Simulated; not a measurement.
# PtCdN6C6, a composed functional: a self-consistent calculation at fixed positions

Program: an electronic-structure code (development build), plane waves with its own PAW datasets. The cell is disordered. It was generated, and needn't be a real material.

## Input

Lengths are in Å, energies in eV and positions fractional. Keys for the starting density, mixing and convergence are left out.

```yaml
crystal:
  lattice:
    - [7.456863, -1.07104, -0.359511]
    - [-0.048514, 7.863542, -0.682384]
    - [-0.139196, 0.969578, 5.803959]
  atoms:
    - { symbol: Pt, position: [0.419671, 0.687371, 0.576108] }
    - { symbol: Cd, position: [0.061349, 0.259975, 0.842229] }
    - { symbol: "N", position: [0.404252, 0.43721, 0.162858] }
    - { symbol: "N", position: [0.124238, 0.967712, 0.458591] }
    - { symbol: "N", position: [0.39021, 0.020672, 0.854174] }
    - { symbol: "N", position: [0.671424, 0.736634, 0.050537] }
    - { symbol: "N", position: [0.51363, 0.165023, 0.460604] }
    - { symbol: "N", position: [0.598945, 0.36578, 0.828983] }
    - { symbol: C, position: [0.781652, 0.964483, 0.573104] }
    - { symbol: C, position: [0.99425, 0.658378, 0.659671] }
    - { symbol: C, position: [0.066338, 0.529097, 0.255118] }
    - { symbol: C, position: [0.705115, 0.078306, 0.123019] }
    - { symbol: C, position: [0.725718, 0.471892, 0.405224] }
    - { symbol: C, position: [0.061798, 0.850583, 0.033343] }
kpoints:
  mp_grid: { grid: [3, 3, 3], shift: [0.0, 0.0, 0.0] }
magnetization:
  spin_polarized: false
scf:
  occupations: { method: gaussian, width: 0.082 }
  lower_state_search: "off"
hamiltonian:
  pseudopotentials: { kind: paw }
  xc:
    exchange: { pbe: { weight: 1.0, kappa: 0.819, mu: 0.1776 } }
    correlation: pbe
basis:
  ecutwfc: 420
```

## Result

- Free energy: -24379.4365 eV per cell, -1741.3883 eV per atom (its zero depends on the PAW datasets)
- Energy extrapolated to zero smearing: -24379.3975 eV per cell
- Valence electrons: 92
- k-points at the start of the run: 14
- Spin: not polarised

Electrons near each atom are the smooth valence density's integral over a sphere (radii in Å: Pt 1.40, Cd 1.40, N 1.02, C 1.06). The spheres may overlap, only waves up to 11 Å⁻¹ are summed, and the values aren't ionic charges.

| Atom | Electrons |
|---|---|
| Pt 1 | 16.25 |
| Cd 2 | 18.32 |
| N 3 | 4.00 |
| N 4 | 4.02 |
| N 5 | 3.99 |
| N 6 | 3.99 |
| N 7 | 3.98 |
| N 8 | 3.98 |
| C 9 | 2.77 |
| C 10 | 2.80 |
| C 11 | 2.81 |
| C 12 | 2.76 |
| C 13 | 2.76 |
| C 14 | 2.77 |

Long-wave Fourier components of the smooth valence density, as its integral over the cell times exp(-iG·r), in electrons:

| h k l | d, Å | Re | Im |
|---|---|---|---|
| 0 1 0 | 7.794 | -3.91 | -2.44 |
| 1 0 0 | 7.438 | -2.83 | -8.75 |
| 0 0 1 | 5.847 | -3.34 | 17.9 |
| 1 -1 0 | 5.792 | 4.45 | 16.4 |
| 1 1 0 | 5.047 | 5.12 | -13.8 |
| 0 1 1 | 4.834 | 9.12 | -15.6 |
| 1 0 -1 | 4.796 | 6.13 | -2.70 |
| 0 1 -1 | 4.535 | -5.89 | -18.3 |
| 1 0 1 | 4.421 | 20.8 | 8.40 |
| 1 -1 -1 | 4.373 | 20.3 | 0.32 |
| 1 -1 1 | 3.898 | -5.21 | 1.54 |
| 0 2 0 | 3.897 | -13.7 | -5.31 |
| 1 1 -1 | 3.846 | -31.1 | 0.60 |
| 1 1 1 | 3.795 | 4.19 | -2.94 |

This state isn't known to be the ground state.
